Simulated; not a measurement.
# Se2BaGe2, PBE: a self-consistent calculation at fixed positions

Program: an electronic-structure code (development build), plane waves with its own PAW datasets. The cell is a known structure type with other elements put in, at an estimated volume. It was generated, and needn't be a real material.

## Input

Lengths are in Å, energies in eV and positions fractional. Keys for the starting density, mixing and convergence are left out.

```yaml
crystal:
  lattice:
    - [2.554752, 4.424958, 0.0]
    - [-2.554752, 4.424958, 0.0]
    - [0.0, 0.0, 5.52753]
  atoms:
    - { symbol: Se, position: [0.3333, 0.3334, 0.1232] }
    - { symbol: Se, position: [0.6667, 0.6666, 0.8768] }
    - { symbol: Ba, position: [0.0, 0.0, 0.0] }
    - { symbol: Ge, position: [0.3333, 0.3334, 0.468] }
    - { symbol: Ge, position: [0.6667, 0.6666, 0.532] }
kpoints:
  mp_grid: { grid: [4, 4, 3], shift: [0.0, 0.0, 0.0] }
magnetization:
  spin_polarized: false
scf:
  occupations: { method: fermi_dirac }
  lower_state_search: "off"
hamiltonian:
  pseudopotentials: { kind: paw }
  xc: pbe
basis:
  ecutwfc: 420
```

## Result

- Free energy: -25475.5484 eV per cell, -5095.1097 eV per atom (its zero depends on the PAW datasets)
- Energy extrapolated to zero smearing: -25475.5033 eV per cell
- Valence electrons: 70
- k-points at the start of the run: 17
- Spin: not polarised

Electrons near each atom are the smooth valence density's integral over a sphere (radii in Å: Se 1.40, Ba 1.40, Ge 1.40). The spheres may overlap, only waves up to 11 Å⁻¹ are summed, and the values aren't ionic charges.

| Atom | Electrons |
|---|---|
| Se 1 | 15.71 |
| Se 2 | 15.71 |
| Ba 3 | 7.50 |
| Ge 4 | 13.52 |
| Ge 5 | 13.52 |

Long-wave Fourier components of the smooth valence density, as its integral over the cell times exp(-iG·r), in electrons:

| h k l | d, Å | Re | Im |
|---|---|---|---|
| 0 0 1 | 5.527 | 3.12 | 0.00 |
| 0 1 0 | 4.425 | -19.0 | 0.00 |
| 1 1 0 | 4.425 | -19.0 | 0.00 |
| 1 0 0 | 4.425 | -19.0 | 0.00 |
| 0 1 1 | 3.454 | -11.9 | 0.00 |
| 0 1 -1 | 3.454 | 24.0 | 0.00 |
| 1 0 1 | 3.454 | -11.9 | 0.00 |
| 1 0 -1 | 3.454 | 24.0 | 0.00 |
| 1 1 1 | 3.454 | 24.0 | 0.00 |
| 1 1 -1 | 3.454 | -11.9 | 0.00 |
| 0 0 2 | 2.764 | 20.3 | 0.00 |
| 1 2 0 | 2.555 | 39.4 | 0.00 |
| 1 -1 0 | 2.555 | 39.4 | 0.00 |
| 2 1 0 | 2.555 | 39.4 | 0.00 |

This state isn't known to be the ground state.
